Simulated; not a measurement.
# Ti2Cl2O2, LDA +U: a self-consistent calculation at fixed positions

Program: an electronic-structure code (development build), plane waves with its own PAW datasets. The cell matches entry 1538554 of the Crystallography Open Database, at 1.042 times its volume per atom.

## Input

Lengths are in Å, energies in eV and positions fractional. Keys for the starting density, mixing and convergence are left out.

```yaml
crystal:
  lattice:
    - [3.84278681, 0.0, 0.0]
    - [0.0, 3.42707636, 0.0]
    - [0.0, 0.0, 8.14184118]
  atoms:
    - { symbol: Ti, position: [0.0, 0.5, 0.122], spin: 1, spin_axis: [0.37791, -0.35141, 0.85656] }
    - { symbol: Ti, position: [0.5, 0.0, 0.878], spin: 1, spin_axis: [0.82449, 0.31792, 0.46813] }
    - { symbol: Cl, position: [0.0, 0.0, 0.32] }
    - { symbol: Cl, position: [0.5, 0.5, 0.68] }
    - { symbol: O, position: [0.0, 0.0, 0.935] }
    - { symbol: O, position: [0.5, 0.5, 0.065] }
kpoints:
  mp_grid: { grid: [5, 5, 3], shift: [0.0, 0.0, 0.5] }
magnetization:
  noncollinear: true
  spin_orbit: false
scf:
  occupations: { method: fermi_dirac }
hamiltonian:
  pseudopotentials: { kind: paw }
  xc: lda
  hubbard:
    projectors: all-electron-ortho-atomic
    sites: [{ species: Ti, l: d, u_eff: 3.59 }]
basis:
  ecutwfc: 420
```

## Result

- Free energy: -8103.1120 eV per cell, -1350.5187 eV per atom (its zero depends on the PAW datasets)
- Energy extrapolated to zero smearing: -8103.1120 eV per cell
- Valence electrons: 50
- k-points at the start of the run: 75
- Spin: spinor wavefunctions
- Total spin moment of the cell: about (1.2, 0.0, 1.4) μB

Electrons near each atom are the smooth valence density's integral over a sphere (radii in Å: Ti 1.40, Cl 1.28, O 0.95). The spheres may overlap, only waves up to 11 Å⁻¹ are summed, and the values aren't ionic charges. The spin moments are the program's own, under a smooth weight round each atom that overlaps its neighbours', so an atom can show some of a neighbour's spin and they needn't add up to the total.

| Atom | Electrons | Spin moment (x, y, z), μB |
|---|---|---|
| Ti 1 | 11.21 | 0.34, -0.26, 0.69 |
| Ti 2 | 11.21 | 0.66, 0.23, 0.41 |
| Cl 3 | 6.28 | 0.01, -0.01, 0.03 |
| Cl 4 | 6.28 | 0.03, 0.01, 0.02 |
| O 5 | 5.72 | 0.04, -0.01, 0.05 |
| O 6 | 5.72 | 0.05, 0.01, 0.05 |

Eigenvalues of the Hubbard occupation matrices (spin and orbital together):

- Ti 1 3d: 0.06 0.10 0.11 0.11 0.12 0.19 0.21 0.23 0.25 0.99
- Ti 2 3d: 0.06 0.10 0.11 0.11 0.12 0.19 0.21 0.23 0.25 0.99

Long-wave Fourier components of the smooth valence density, as its integral over the cell times exp(-iG·r), in electrons:

| h k l | d, Å | Re | Im |
|---|---|---|---|
| 0 0 1 | 8.142 | 20.9 | 0.00 |
| 0 0 2 | 4.071 | 1.58 | 0.00 |
| 1 0 1 | 3.475 | 0.00 | -14.8 |
| 1 0 -1 | 3.475 | 0.00 | 14.8 |
| 0 1 1 | 3.159 | 0.00 | 7.13 |
| 0 1 -1 | 3.159 | 0.00 | -7.13 |
| 1 0 2 | 2.794 | 0.00 | -2.66 |
| 1 0 -2 | 2.794 | 0.00 | 2.66 |
| 0 0 3 | 2.714 | -0.23 | 0.00 |
| 0 1 2 | 2.622 | 0.00 | 23.0 |
| 0 1 -2 | 2.622 | 0.00 | -23.0 |
| 1 1 0 | 2.558 | 0.70 | 0.00 |
| 1 -1 0 | 2.558 | 0.70 | 0.00 |
| 1 1 1 | 2.440 | -3.70 | 0.00 |

This state isn't known to be the ground state.
